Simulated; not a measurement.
# Ho4InGe4Ir2, a composed functional +U: a self-consistent calculation at fixed positions

Program: an electronic-structure code (development build), plane waves with its own PAW datasets. The cell is a known structure type with other elements put in, at an estimated volume. It was generated, and needn't be a real material.

## Input

Lengths are in Å, energies in eV and positions fractional. Keys for the starting density, mixing and convergence are left out.

```yaml
crystal:
  lattice:
    - [0.0, 4.211722, 0.0]
    - [7.689461, -2.105861, 0.0]
    - [2.231499, 0.0, -6.630773]
  atoms:
    - { symbol: Ho, position: [0.40864, 0.81728, 0.38996] }
    - { symbol: Ho, position: [0.59136, 0.18272, 0.61004] }
    - { symbol: Ho, position: [0.34464, 0.68928, 0.93711] }
    - { symbol: Ho, position: [0.65536, 0.31072, 0.06289] }
    - { symbol: In, position: [0.0, 0.0, 0.0] }
    - { symbol: Ge, position: [0.20256, 0.40512, 0.7317] }
    - { symbol: Ge, position: [0.79744, 0.59488, 0.2683] }
    - { symbol: Ge, position: [0.06447, 0.12894, 0.338] }
    - { symbol: Ge, position: [0.93553, 0.87106, 0.662] }
    - { symbol: Ir, position: [0.21701, 0.43402, 0.3573] }
    - { symbol: Ir, position: [0.78299, 0.56598, 0.6427] }
kpoints:
  mp_grid: { grid: [5, 3, 3], shift: [0.5, 0.0, 0.5] }
magnetization:
  spin_polarized: false
scf:
  occupations: { method: fermi_dirac }
hamiltonian:
  pseudopotentials: { kind: paw }
  xc:
    exchange: { pbe: { weight: 1.0, kappa: 1.259, mu: 0.2022 } }
    correlation: lyp
  hubbard:
    projectors: all-electron-ortho-atomic
    sites: [{ species: Ir, l: d, u_eff: 2.24 }]
basis:
  ecutwfc: 420
```

## Result

- Free energy: -91727.7305 eV per cell, -8338.8846 eV per atom (its zero depends on the PAW datasets)
- Energy extrapolated to zero smearing: -91726.4281 eV per cell
- Valence electrons: 187
- k-points at the start of the run: 23
- Spin: not polarised

Electrons near each atom are the smooth valence density's integral over a sphere (radii in Å: Ho 1.40, In 1.40, Ge 1.40, Ir 1.40). The spheres may overlap, only waves up to 11 Å⁻¹ are summed, and the values aren't ionic charges.

| Atom | Electrons |
|---|---|
| Ho 1 | 19.08 |
| Ho 2 | 19.08 |
| Ho 3 | 19.07 |
| Ho 4 | 19.07 |
| In 5 | 11.56 |
| Ge 6 | 13.40 |
| Ge 7 | 13.40 |
| Ge 8 | 13.35 |
| Ge 9 | 13.35 |
| Ir 10 | 16.34 |
| Ir 11 | 16.34 |

Eigenvalues of the Hubbard occupation matrices (for one spin):

- Ir 10 5d: 0.79 0.81 0.82 0.82 0.84
- Ir 11 5d: 0.79 0.81 0.82 0.82 0.84

Long-wave Fourier components of the smooth valence density, as its integral over the cell times exp(-iG·r), in electrons:

| h k l | d, Å | Re | Im |
|---|---|---|---|
| 0 1 0 | 7.288 | -18.8 | 0.00 |
| 0 0 1 | 6.631 | -18.2 | 0.00 |
| 0 1 1 | 5.937 | -5.61 | 0.00 |
| 0 1 -1 | 4.273 | -1.12 | 0.00 |
| 1 0 0 | 4.046 | -3.30 | 0.00 |
| 1 -1 0 | 4.046 | -3.30 | 0.00 |
| 0 2 1 | 3.736 | -7.96 | 0.00 |
| 0 2 0 | 3.644 | -10.8 | 0.00 |
| 1 0 1 | 3.599 | -7.04 | 0.00 |
| 1 -1 -1 | 3.599 | -7.03 | 0.00 |
| 0 1 2 | 3.463 | -8.29 | 0.00 |
| 1 0 -1 | 3.325 | 3.70 | 0.00 |
| 1 -1 1 | 3.325 | 3.70 | 0.00 |
| 0 0 2 | 3.315 | -0.07 | 0.00 |

This state isn't known to be the ground state.
